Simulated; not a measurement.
# GdBr6, LC-ωPBE: a self-consistent calculation at fixed positions

Program: an electronic-structure code (development build), plane waves with its own PAW datasets. The system is an isolated atom, molecule or cluster in a periodic box.

## Input

Lengths are in Å, energies in eV and positions fractional. Keys for the starting density, mixing and convergence are left out.

```yaml
crystal:
  lattice:
    - [15.794414, 0.0, 0.0]
    - [0.0, 15.794414, 0.0]
    - [0.0, 0.0, 15.794414]
  atoms:
    - { symbol: Gd, position: [0.5, 0.5, 0.5], spin: 4.9 }
    - { symbol: Br, position: [0.704285015, 0.5, 0.5] }
    - { symbol: Br, position: [0.5, 0.704285015, 0.5] }
    - { symbol: Br, position: [0.295714985, 0.5, 0.5] }
    - { symbol: Br, position: [0.5, 0.295714985, 0.5] }
    - { symbol: Br, position: [0.5, 0.5, 0.704285015] }
    - { symbol: Br, position: [0.5, 0.5, 0.295714985] }
  symmetry: { detect: false, time_reversal: true }
kpoints:
  mp_grid: { grid: [1, 1, 1], shift: [0, 0, 0] }
magnetization:
  spin_polarized: true
scf:
  occupations: { method: methfessel_paxton, width: 0.0189 }
hamiltonian:
  pseudopotentials: { kind: paw }
  xc: lc_wpbe
basis:
  ecutwfc: 420
```

## Result

- Free energy: -26030.9452 eV per cell, -3718.7065 eV per atom (its zero depends on the PAW datasets)
- Valence electrons: 60
- k-points at the start of the run: 1
- Spin: collinear
- Total spin moment of the cell: about 4.0 μB

Electrons near each atom are the smooth valence density's integral over a sphere (radii in Å: Gd 1.40, Br 1.40). The spheres may overlap, only waves up to 11 Å⁻¹ are summed, and the values aren't ionic charges. The spin moments are the program's own, from other spheres that don't overlap.

| Atom | Electrons | Spin moment, μB |
|---|---|---|
| Gd 1 | 15.18 | 7.03 |
| Br 2 | 5.72 | -0.84 |
| Br 3 | 6.00 | -0.08 |
| Br 4 | 5.72 | -0.84 |
| Br 5 | 6.00 | -0.08 |
| Br 6 | 6.02 | -0.02 |
| Br 7 | 5.72 | -0.82 |

Long-wave Fourier components of the smooth valence density, as its integral over the cell times exp(-iG·r), in electrons:

| h k l | d, Å | Re | Im |
|---|---|---|---|
| 0 0 1 | 15.794 | -48.3 | 0.55 |
| 0 1 0 | 15.794 | -47.9 | 0.00 |
| 1 0 0 | 15.794 | -48.7 | 0.00 |
| 0 1 1 | 11.168 | 37.0 | -0.53 |
| 0 1 -1 | 11.168 | 36.9 | 0.53 |
| 1 0 1 | 11.168 | 37.7 | -0.54 |
| 1 0 -1 | 11.168 | 37.7 | 0.54 |
| 1 1 0 | 11.168 | 37.4 | 0.00 |
| 1 -1 0 | 11.168 | 37.4 | 0.00 |
| 1 1 1 | 9.119 | -27.1 | 0.52 |
| 1 1 -1 | 9.119 | -27.1 | -0.53 |
| 1 -1 1 | 9.119 | -27.1 | 0.52 |
| 1 -1 -1 | 9.119 | -27.1 | -0.52 |
| 0 0 2 | 7.897 | 29.9 | -0.19 |

This state isn't known to be the ground state.
